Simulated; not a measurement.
# NOH3, PBE: a self-consistent calculation at fixed positions

Program: an electronic-structure code (development build), plane waves with its own PAW datasets. The system is an isolated atom, molecule or cluster in a periodic box.

## Input

Lengths are in Å, energies in eV and positions fractional. Keys for the starting density, mixing and convergence are left out.

```yaml
crystal:
  lattice:
    - [11.037025, 0.0, 0.0]
    - [0.0, 11.172949, 0.0]
    - [0.0, 0.0, 9.85119]
  atoms:
    - { symbol: "N", position: [0.49788789, 0.473595494, 0.470540833] }
    - { symbol: O, position: [0.436088738, 0.554454084, 0.541120849] }
    - { symbol: H, position: [0.593383537, 0.504046719, 0.455562854] }
    - { symbol: H, position: [0.520848939, 0.401669789, 0.544437146] }
    - { symbol: H, position: [0.406616463, 0.598330211, 0.475568753] }
kpoints:
  mp_grid: { grid: [1, 1, 1], shift: [0.0, 0.0, 0.0] }
magnetization:
  spin_polarized: false
scf:
  occupations: { method: fixed }
  lower_state_search: "off"
hamiltonian:
  pseudopotentials: { kind: paw }
  xc: pbe
basis:
  ecutwfc: 420
```

## Result

- Free energy: -996.7039 eV per cell, -199.3408 eV per atom (its zero depends on the PAW datasets)
- Valence electrons: 14
- k-points at the start of the run: 1
- Spin: not polarised

Electrons near each atom are the smooth valence density's integral over a sphere (radii in Å: N 1.02, O 0.95, H 0.66). The spheres may overlap, only waves up to 11 Å⁻¹ are summed, and the values aren't ionic charges.

| Atom | Electrons |
|---|---|
| N 1 | 5.51 |
| O 2 | 6.17 |
| H 3 | 0.83 |
| H 4 | 0.82 |
| H 5 | 1.35 |

Long-wave Fourier components of the smooth valence density, as its integral over the cell times exp(-iG·r), in electrons:

| h k l | d, Å | Re | Im |
|---|---|---|---|
| 0 1 0 | 11.173 | -12.9 | 1.15 |
| 1 0 0 | 11.037 | -12.8 | -2.31 |
| 0 0 1 | 9.851 | -13.0 | 0.49 |
| 1 1 0 | 7.852 | 12.8 | 1.16 |
| 1 -1 0 | 7.852 | 10.8 | 2.98 |
| 0 1 1 | 7.389 | 11.5 | -1.47 |
| 0 1 -1 | 7.389 | 12.6 | -0.70 |
| 1 0 1 | 7.349 | 12.6 | 1.76 |
| 1 0 -1 | 7.349 | 11.3 | 2.56 |
| 1 1 1 | 6.140 | -12.0 | -0.57 |
| 1 1 -1 | 6.140 | -11.9 | -1.59 |
| 1 -1 1 | 6.140 | -11.2 | -2.69 |
| 1 -1 -1 | 6.140 | -8.96 | -2.89 |
| 0 2 0 | 5.587 | 9.95 | -1.98 |

This state isn't known to be the ground state.
